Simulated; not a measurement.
# ScSe, PBE: a self-consistent calculation at fixed positions

Program: an electronic-structure code (development build), plane waves with its own PAW datasets. The cell is a known structure type with other elements put in, then strained and with its atoms displaced. It was generated, and needn't be a real material.

## Input

Lengths are in Å, energies in eV and positions fractional. Keys for the starting density, mixing and convergence are left out.

```yaml
crystal:
  lattice:
    - [-0.015181, 2.636888, 2.777236]
    - [2.625159, 0.004859, 2.757196]
    - [2.658807, 2.650497, -0.02879]
  atoms:
    - { symbol: Sc, position: [0.981495, 0.978709, 0.044456] }
    - { symbol: Se, position: [0.482968, 0.52712, 0.481499] }
kpoints:
  mp_grid: { grid: [6, 6, 6], shift: [0.5, 0.5, 0.5] }
magnetization:
  spin_polarized: false
scf:
  occupations: { method: fermi_dirac }
  lower_state_search: "off"
hamiltonian:
  pseudopotentials: { kind: paw }
  xc: pbe
basis:
  ecutwfc: 420
```

## Result

- Free energy: -7607.8694 eV per cell, -3803.9347 eV per atom (its zero depends on the PAW datasets)
- Energy extrapolated to zero smearing: -7607.8517 eV per cell
- Valence electrons: 27
- k-points at the start of the run: 108
- Spin: not polarised

Electrons near each atom are the smooth valence density's integral over a sphere (radii in Å: Sc 1.40, Se 1.40). The spheres may overlap, only waves up to 11 Å⁻¹ are summed, and the values aren't ionic charges.

| Atom | Electrons |
|---|---|
| Sc 1 | 9.73 |
| Se 2 | 15.37 |

Long-wave Fourier components of the smooth valence density, as the integral over the cell of the density times exp(-iG·r), in electrons:

| h k l | d, Å | Re | Im |
|---|---|---|---|
| 0 0 1 | 3.133 | -4.83 | -3.16 |
| 1 0 0 | 3.112 | -4.63 | -0.43 |
| 1 1 1 | 3.090 | -4.63 | -0.79 |
| 0 1 0 | 3.082 | -4.52 | 2.78 |
| 1 1 0 | 2.781 | 16.1 | 0.83 |
| 0 1 1 | 2.649 | 15.6 | -1.36 |
| 1 0 1 | 2.641 | 15.3 | 1.28 |
| 1 0 -1 | 1.936 | 11.1 | 1.43 |
| 0 1 -1 | 1.918 | 10.7 | -0.57 |
| 2 1 1 | 1.912 | 11.1 | 1.52 |
| 1 2 1 | 1.901 | 11.1 | -0.47 |
| 1 1 2 | 1.877 | 10.7 | 0.11 |
| 1 -1 0 | 1.864 | 10.6 | 1.92 |
| 1 1 -1 | 1.672 | -3.61 | 2.70 |

This state isn't known to be the ground state.
